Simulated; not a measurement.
# Rh2TmSi2, a composed functional: a self-consistent calculation at fixed positions

Program: an electronic-structure code (development build), plane waves with its own PAW datasets. The cell is a crystal's, with a point defect. It was generated, and needn't be a real material.

## Input

Lengths are in Å, energies in eV and positions fractional. Keys for the starting density, mixing and convergence are left out.

```yaml
crystal:
  lattice:
    - [2.947988, 5.101591, 0.047212]
    - [-3.029455, 5.148626, -0.015112]
    - [0.034375, 0.010222, 3.286574]
  atoms:
    - { symbol: Rh, position: [0.477936, 0.006398, 0.517182] }
    - { symbol: Rh, position: [0.95574, 0.514383, 0.531206] }
    - { symbol: Tm, position: [0.011058, 0.025299, 0.040929] }
    - { symbol: Si, position: [0.318214, 0.346806, 0.014172] }
    - { symbol: Si, position: [0.659163, 0.671037, 0.97993] }
kpoints:
  mp_grid: { grid: [4, 4, 6], shift: [0.5, 0.0, 0.5] }
magnetization:
  spin_polarized: false
scf:
  occupations: { method: fermi_dirac, width: 0.0154 }
  lower_state_search: "off"
hamiltonian:
  pseudopotentials: { kind: paw }
  xc: { exchange: rpbe, correlation: pbe }
basis:
  ecutwfc: 420
```

## Result

- Free energy: -27023.7210 eV per cell, -5404.7442 eV per atom (its zero depends on the PAW datasets)
- Energy extrapolated to zero smearing: -27023.7069 eV per cell
- Valence electrons: 65
- k-points at the start of the run: 48
- Spin: not polarised

Electrons near each atom are the smooth valence density's integral over a sphere (radii in Å: Rh 1.40, Tm 1.40, Si 1.40). The spheres may overlap, only waves up to 11 Å⁻¹ are summed, and the values aren't ionic charges.

| Atom | Electrons |
|---|---|
| Rh 1 | 16.48 |
| Rh 2 | 16.62 |
| Tm 3 | 20.79 |
| Si 4 | 3.40 |
| Si 5 | 3.95 |

Long-wave Fourier components of the smooth valence density, as its integral over the cell times exp(-iG·r), in electrons:

| h k l | d, Å | Re | Im |
|---|---|---|---|
| 0 1 0 | 5.199 | 16.7 | -2.25 |
| 1 0 0 | 5.127 | 16.7 | 0.43 |
| 1 1 0 | 5.125 | -11.9 | -8.64 |
| 0 0 1 | 3.286 | -4.11 | -0.61 |
| 1 -1 0 | 2.988 | -2.84 | -4.18 |
| 1 2 0 | 2.986 | 16.4 | -5.65 |
| 2 1 0 | 2.946 | 17.6 | -6.79 |
| 0 1 -1 | 2.797 | 14.4 | 1.97 |
| 1 0 1 | 2.794 | 13.5 | -5.46 |
| 1 1 1 | 2.774 | 32.7 | -7.27 |
| 0 1 1 | 2.759 | 12.6 | -7.42 |
| 1 1 -1 | 2.758 | 32.9 | 6.28 |
| 1 0 -1 | 2.740 | 15.0 | 0.66 |
| 0 2 0 | 2.599 | 31.8 | -6.95 |

This state isn't known to be the ground state.
